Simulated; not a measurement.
# Ti2O4, B3LYP: a self-consistent calculation at fixed positions

Program: an electronic-structure code (development build), plane waves with its own PAW datasets. The cell is strained, with displaced atoms. It was generated, and needn't be a real material.

## Input

Lengths are in Å, energies in eV and positions fractional. Keys for the starting density, mixing and convergence are left out.

```yaml
crystal:
  lattice:
    - [-1.93987945, 1.9752599, 4.98844107]
    - [1.75402283, -1.66234577, 4.79019149]
    - [1.9655676, 1.68803392, -4.8640651]
  atoms:
    - { symbol: Ti, position: [0.00314609, 0.99924153, 0.00099711], spin: 1.0 }
    - { symbol: Ti, position: [0.75394201, 0.25496027, 0.5062451], spin: 1.0 }
    - { symbol: O, position: [0.17938485, 0.18045226, 0.00229367] }
    - { symbol: O, position: [0.93072044, 0.43397803, 0.50866357] }
    - { symbol: O, position: [0.5761915, 0.07818876, 0.51000147] }
    - { symbol: O, position: [0.8211273, 0.82318538, 0.99527778] }
kpoints:
  mp_grid: { grid: [3, 3, 4], shift: [0, 0, 0] }
magnetization:
  spin_polarized: true
scf:
  occupations: { method: fermi_dirac, width: 0.0151 }
hamiltonian:
  pseudopotentials: { kind: paw }
  xc: b3lyp
basis:
  ecutwfc: 420
```

## Result

The hybrid ran on the mesh above. Its free energy and density were then corrected to a 5×5×7 mesh, by adding the change that a BLYP run showed between the two meshes.

- Free energy: -7293.4722 eV per cell, -1215.5787 eV per atom (its zero depends on the PAW datasets)
- Valence electrons: 48
- k-points at the start of the run: 19
- Spin: collinear, with every site's spin moment under 0.01 μB

Electrons near each atom are the smooth valence density's integral over a sphere (radii in Å: Ti 1.40, O 0.95). The spheres may overlap, only waves up to 11 Å⁻¹ are summed, and the values aren't ionic charges.

| Atom | Electrons |
|---|---|
| Ti 1 | 12.86 |
| Ti 2 | 12.79 |
| O 3 | 5.95 |
| O 4 | 5.94 |
| O 5 | 5.95 |
| O 6 | 5.94 |

Long-wave Fourier components of the smooth valence density, as its integral over the cell times exp(-iG·r), in electrons:

| h k l | d, Å | Re | Im |
|---|---|---|---|
| 1 1 -1 | 4.878 | 0.09 | 0.21 |
| 1 0 -1 | 3.520 | 12.7 | -12.4 |
| 1 0 0 | 3.502 | 12.5 | 12.1 |
| 0 1 0 | 3.429 | 11.7 | -12.1 |
| 0 1 -1 | 3.352 | 11.9 | 11.9 |
| 0 0 1 | 2.628 | 0.02 | 0.82 |
| 1 -1 0 | 2.587 | 0.00 | -0.24 |
| 2 1 -1 | 2.514 | -1.83 | 1.76 |
| 2 1 -2 | 2.497 | -1.47 | -1.63 |
| 2 2 -2 | 2.439 | 8.01 | -0.21 |
| 1 2 -1 | 2.401 | -1.69 | -1.45 |
| 2 0 -1 | 2.359 | 2.38 | -0.27 |
| 1 2 -2 | 2.354 | -1.87 | 1.94 |
| 1 1 0 | 2.333 | 2.23 | -0.07 |

This state isn't known to be the ground state. A hybrid can settle in a wrong state on a partly filled d or f shell, so these values are doubtful.
